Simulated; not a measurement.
# Ni3Se2Pb2, PBE with spin-orbit coupling: a self-consistent calculation at fixed positions

Program: an electronic-structure code (development build), plane waves with its own PAW datasets. The cell is strained, with displaced atoms. It was generated, and needn't be a real material.

## Input

Lengths are in Å, energies in eV and positions fractional. Keys for the starting density, mixing and convergence are left out.

```yaml
crystal:
  lattice:
    - [2.74544, 4.781839, 0.130353]
    - [-2.59445, 4.694665, 0.245218]
    - [-0.147716, -2.974995, 4.607429]
  atoms:
    - { symbol: Ni, position: [0.990414, 0.008584, 0.496823], spin: 2, spin_axis: [-0.02692, -0.54225, 0.83979] }
    - { symbol: Ni, position: [0.490735, 0.045454, 0.516054], spin: 2, spin_axis: [-0.02692, -0.54225, 0.83979] }
    - { symbol: Ni, position: [0.005049, 0.529786, 0.49323], spin: 2, spin_axis: [-0.02692, -0.54225, 0.83979] }
    - { symbol: Se, position: [0.280402, 0.274978, 0.898] }
    - { symbol: Se, position: [0.732865, 0.72093, 0.163549] }
    - { symbol: Pb, position: [0.506372, 0.544344, 0.492614] }
    - { symbol: Pb, position: [0.987489, 0.980362, 0.967038] }
kpoints:
  mp_grid: { grid: [4, 4, 4], shift: [0.5, 0.0, 0.0] }
magnetization:
  noncollinear: true
  spin_orbit: true
scf:
  occupations: { method: fermi_dirac, width: 0.0394 }
hamiltonian:
  pseudopotentials: { kind: paw_fr }
  xc: pbe
basis:
  ecutwfc: 420
```

## Result

- Free energy: -52348.6439 eV per cell, -7478.3777 eV per atom (its zero depends on the PAW datasets)
- Energy extrapolated to zero smearing: -52348.6312 eV per cell
- Valence electrons: 114
- k-points at the start of the run: 64
- Spin: spinor wavefunctions, with every site's spin moment under 0.01 μB

Electrons near each atom are the smooth valence density's integral over a sphere (radii in Å: Ni 1.38, Se 1.40, Pb 1.40). The spheres may overlap, only waves up to 11 Å⁻¹ are summed, and the values aren't ionic charges.

| Atom | Electrons |
|---|---|
| Ni 1 | 17.89 |
| Ni 2 | 17.80 |
| Ni 3 | 18.19 |
| Se 4 | 15.14 |
| Se 5 | 15.56 |
| Pb 6 | 12.17 |
| Pb 7 | 12.13 |

Long-wave Fourier components of the smooth valence density, as its integral over the cell times exp(-iG·r), in electrons:

| h k l | d, Å | Re | Im |
|---|---|---|---|
| 0 0 1 | 4.718 | -30.2 | -1.20 |
| 1 0 0 | 4.475 | 11.8 | 0.91 |
| 0 1 0 | 4.456 | 11.2 | 1.66 |
| 1 1 -1 | 4.379 | 5.18 | -4.00 |
| 1 1 0 | 4.082 | -20.1 | 6.51 |
| 1 0 -1 | 3.923 | -17.2 | -2.24 |
| 0 1 -1 | 3.717 | -17.6 | -7.46 |
| 0 1 1 | 2.909 | 14.2 | 1.87 |
| 1 0 1 | 2.831 | 13.4 | -2.92 |
| 2 1 -1 | 2.755 | 19.1 | -3.24 |
| 1 1 -2 | 2.730 | 8.08 | 2.62 |
| 1 2 -1 | 2.672 | 18.3 | 1.63 |
| 1 -1 0 | 2.667 | 20.8 | -4.74 |
| 1 1 1 | 2.518 | -5.17 | 1.27 |

This state isn't known to be the ground state.
